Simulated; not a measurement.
# Br6K2Te, r2SCAN: a self-consistent calculation at fixed positions

Program: an electronic-structure code (development build), plane waves with its own PAW datasets. The cell is a crystal's, with a point defect. It was generated, and needn't be a real material.

## Input

Lengths are in Å, energies in eV and positions fractional. Keys for the starting density, mixing and convergence are left out.

```yaml
crystal:
  lattice:
    - [0.081032, 5.530081, 5.428215]
    - [5.45316, 0.041193, 5.468053]
    - [5.412899, 5.529659, 0.081454]
  atoms:
    - { symbol: Br, position: [0.760533, 0.252581, 0.244112] }
    - { symbol: Br, position: [0.241122, 0.757701, 0.229392] }
    - { symbol: K, position: [0.281956, 0.717547, 0.721109] }
    - { symbol: Br, position: [0.723055, 0.283846, 0.770893] }
    - { symbol: Br, position: [0.256507, 0.210635, 0.763152] }
    - { symbol: Br, position: [0.798453, 0.736205, 0.207724] }
    - { symbol: Te, position: [0.010804, 0.958107, 0.978893] }
    - { symbol: Br, position: [0.210627, 0.284853, 0.218157] }
    - { symbol: K, position: [0.798464, 0.775877, 0.700897] }
kpoints:
  mp_grid: { grid: [3, 3, 3], shift: [0.0, 0.0, 0.5] }
magnetization:
  spin_polarized: false
scf:
  occupations: { method: fermi_dirac }
  lower_state_search: "off"
hamiltonian:
  pseudopotentials: { kind: paw }
  xc: r2scan
basis:
  ecutwfc: 500
```

## Result

- Free energy: -26841.9557 eV per cell, -2982.4395 eV per atom (its zero depends on the PAW datasets)
- Energy extrapolated to zero smearing: -26841.8622 eV per cell
- Valence electrons: 76
- k-points at the start of the run: 14
- Spin: not polarised

Electrons near each atom are the smooth valence density's integral over a sphere (radii in Å: Br 1.40, K 1.40, Te 1.40). The spheres may overlap, only waves up to 11 Å⁻¹ are summed, and the values aren't ionic charges.

| Atom | Electrons |
|---|---|
| Br 1 | 5.95 |
| Br 2 | 6.04 |
| K 3 | 7.89 |
| Br 4 | 6.02 |
| Br 5 | 6.06 |
| Br 6 | 6.19 |
| Te 7 | 14.04 |
| Br 8 | 5.95 |
| K 9 | 7.77 |

Long-wave Fourier components of the smooth valence density, as the integral over the cell of the density times exp(-iG·r), in electrons:

| h k l | d, Å | Re | Im |
|---|---|---|---|
| 1 1 1 | 6.356 | 11.1 | 4.23 |
| 0 1 0 | 6.292 | 11.5 | 6.46 |
| 1 0 0 | 6.229 | 17.0 | -1.53 |
| 0 0 1 | 6.228 | 14.8 | 4.78 |
| 1 0 1 | 5.509 | 13.4 | -3.97 |
| 1 1 0 | 5.406 | 13.6 | 5.04 |
| 0 1 1 | 5.391 | 8.28 | 2.74 |
| 2 1 1 | 3.873 | 13.8 | 1.41 |
| 1 1 2 | 3.867 | 9.84 | 7.12 |
| 1 2 1 | 3.861 | 9.21 | -0.95 |
| 0 1 -1 | 3.844 | 14.1 | -2.47 |
| 1 -1 0 | 3.839 | 10.1 | -4.77 |
| 1 0 -1 | 3.776 | 10.5 | 0.02 |
| 2 1 2 | 3.330 | 9.57 | 8.66 |

This state isn't known to be the ground state.
